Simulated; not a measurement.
# Zr2Ti2As2, HSE06: a self-consistent calculation at fixed positions

Program: an electronic-structure code (development build), plane waves with its own PAW datasets. The cell is strained, with displaced atoms. It was generated, and needn't be a real material.

## Input

Lengths are in Å, energies in eV and positions fractional. Keys for the starting density, mixing and convergence are left out.

```yaml
crystal:
  lattice:
    - [0.003363, 3.797737, 0.004873]
    - [3.795244, 0.003363, 0.00496]
    - [1.889626, 1.891042, -7.407222]
  atoms:
    - { symbol: Zr, position: [0.325143, 0.323297, 0.358564], spin: 0.0 }
    - { symbol: Zr, position: [0.67485, 0.672223, 0.643301], spin: 0.0 }
    - { symbol: Ti, position: [0.512958, 0.992742, 0.005258], spin: 1.0 }
    - { symbol: Ti, position: [0.985706, 0.506324, 0.004768], spin: -1.0 }
    - { symbol: As, position: [0.145574, 0.117566, 0.742609], spin: 0.0 }
    - { symbol: As, position: [0.865797, 0.872731, 0.261144], spin: 0.0 }
kpoints:
  mp_grid: { grid: [5, 5, 3], shift: [0, 0, 0] }
magnetization:
  spin_polarized: true
scf:
  occupations: { method: fermi_dirac, width: 0.1044 }
hamiltonian:
  pseudopotentials: { kind: paw }
  xc: hse06
basis:
  ecutwfc: 420
```

## Result

- Free energy: -23091.3722 eV per cell, -3848.5620 eV per atom (its zero depends on the PAW datasets)
- Energy extrapolated to zero smearing: -23091.3448 eV per cell
- Valence electrons: 78
- k-points at the start of the run: 38
- Spin: collinear
- Total spin moment of the cell: about 0.0 μB

Electrons near each atom are the smooth valence density's integral over a sphere (radii in Å: Zr 1.40, Ti 1.40, As 1.40). The spheres may overlap, only waves up to 11 Å⁻¹ are summed, and the values aren't ionic charges. The spin moments are the program's own, from other spheres that don't overlap.

| Atom | Electrons | Spin moment, μB |
|---|---|---|
| Zr 1 | 10.01 | 0.00 |
| Zr 2 | 10.00 | 0.00 |
| Ti 3 | 11.08 | -0.46 |
| Ti 4 | 11.09 | 0.47 |
| As 5 | 14.46 | 0.00 |
| As 6 | 14.49 | 0.00 |

Long-wave Fourier components of the smooth valence density, as its integral over the cell times exp(-iG·r), in electrons:

| h k l | d, Å | Re | Im |
|---|---|---|---|
| 0 0 1 | 7.412 | 7.09 | -0.59 |
| 0 0 2 | 3.706 | -8.71 | -0.51 |
| 1 0 0 | 3.681 | 7.68 | 0.94 |
| 0 1 0 | 3.679 | 9.50 | 1.13 |
| 1 0 1 | 3.677 | 10.5 | 0.74 |
| 0 1 1 | 3.674 | 8.75 | 0.94 |
| 1 0 -1 | 3.015 | -4.86 | 1.71 |
| 0 1 -1 | 3.014 | -3.41 | 0.26 |
| 1 0 2 | 3.007 | -3.17 | 2.05 |
| 0 1 2 | 3.006 | -4.69 | 0.51 |
| 1 1 1 | 2.687 | 15.7 | 0.11 |
| 1 -1 0 | 2.682 | 15.7 | -1.38 |
| 1 1 0 | 2.529 | -19.2 | -0.14 |
| 1 1 2 | 2.523 | -19.2 | 0.71 |

This state isn't known to be the ground state.
